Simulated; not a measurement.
# SiMn3, a composed functional: a self-consistent calculation at fixed positions

Program: an electronic-structure code (development build), plane waves with its own PAW datasets. The cell is a known structure type with other elements put in, at an estimated volume. It was generated, and needn't be a real material.

## Input

Lengths are in Å, energies in eV and positions fractional. Keys for the starting density, mixing and convergence are left out.

```yaml
crystal:
  lattice:
    - [3.768213, 0.0, 0.0]
    - [0.0, 3.768213, 0.0]
    - [0.0, 0.0, 3.768213]
  atoms:
    - { symbol: Si, position: [0.0, 0.0, 0.0] }
    - { symbol: Mn, position: [0.0, 0.5, 0.5] }
    - { symbol: Mn, position: [0.5, 0.0, 0.5] }
    - { symbol: Mn, position: [0.5, 0.5, 0.0] }
kpoints:
  mp_grid: { grid: [3, 3, 3], shift: [0, 0, 0] }
magnetization:
  spin_polarized: false
scf:
  occupations: { method: fermi_dirac }
hamiltonian:
  pseudopotentials: { kind: paw }
  xc:
    exchange: hjs_pbesol
    correlation: pbesol
    exx: { coeff: 0.268, omega: 0.186 }
basis:
  ecutwfc: 420
```

## Result

The hybrid ran on the mesh above. Its free energy and density were then corrected to a 5×5×5 mesh, by adding the change that a PBEsol run showed between the two meshes.

- Free energy: -12250.4881 eV per cell, -3062.6220 eV per atom (its zero depends on the PAW datasets)
- Valence electrons: 49
- k-points at the start of the run: 4
- Spin: not polarised

Electrons near each atom are the smooth valence density's integral over a sphere (radii in Å: Si 1.40, Mn 1.40). The spheres may overlap, only waves up to 11 Å⁻¹ are summed, and the values aren't ionic charges.

| Atom | Electrons |
|---|---|
| Si 1 | 3.46 |
| Mn 2 | 14.60 |
| Mn 3 | 14.60 |
| Mn 4 | 14.60 |

Long-wave Fourier components of the smooth valence density, as the integral over the cell of the density times exp(-iG·r), in electrons:

| h k l | d, Å | Re | Im |
|---|---|---|---|
| 0 0 1 | 3.768 | -9.98 | 0.00 |
| 0 1 0 | 3.768 | -9.98 | 0.00 |
| 1 0 0 | 3.768 | -9.98 | 0.00 |
| 0 1 1 | 2.664 | -8.90 | 0.00 |
| 0 1 -1 | 2.664 | -8.90 | 0.00 |
| 1 0 1 | 2.664 | -8.90 | 0.00 |
| 1 0 -1 | 2.664 | -8.90 | 0.00 |
| 1 1 0 | 2.664 | -8.90 | 0.00 |
| 1 -1 0 | 2.664 | -8.90 | 0.00 |
| 1 1 1 | 2.176 | 24.3 | 0.00 |
| 1 1 -1 | 2.176 | 24.3 | 0.00 |
| 1 -1 1 | 2.176 | 24.3 | 0.00 |
| 1 -1 -1 | 2.176 | 24.3 | 0.00 |
| 0 0 2 | 1.884 | 20.8 | 0.00 |

This state isn't known to be the ground state. Spin polarisation was switched off, and a magnetic state may lie much lower.
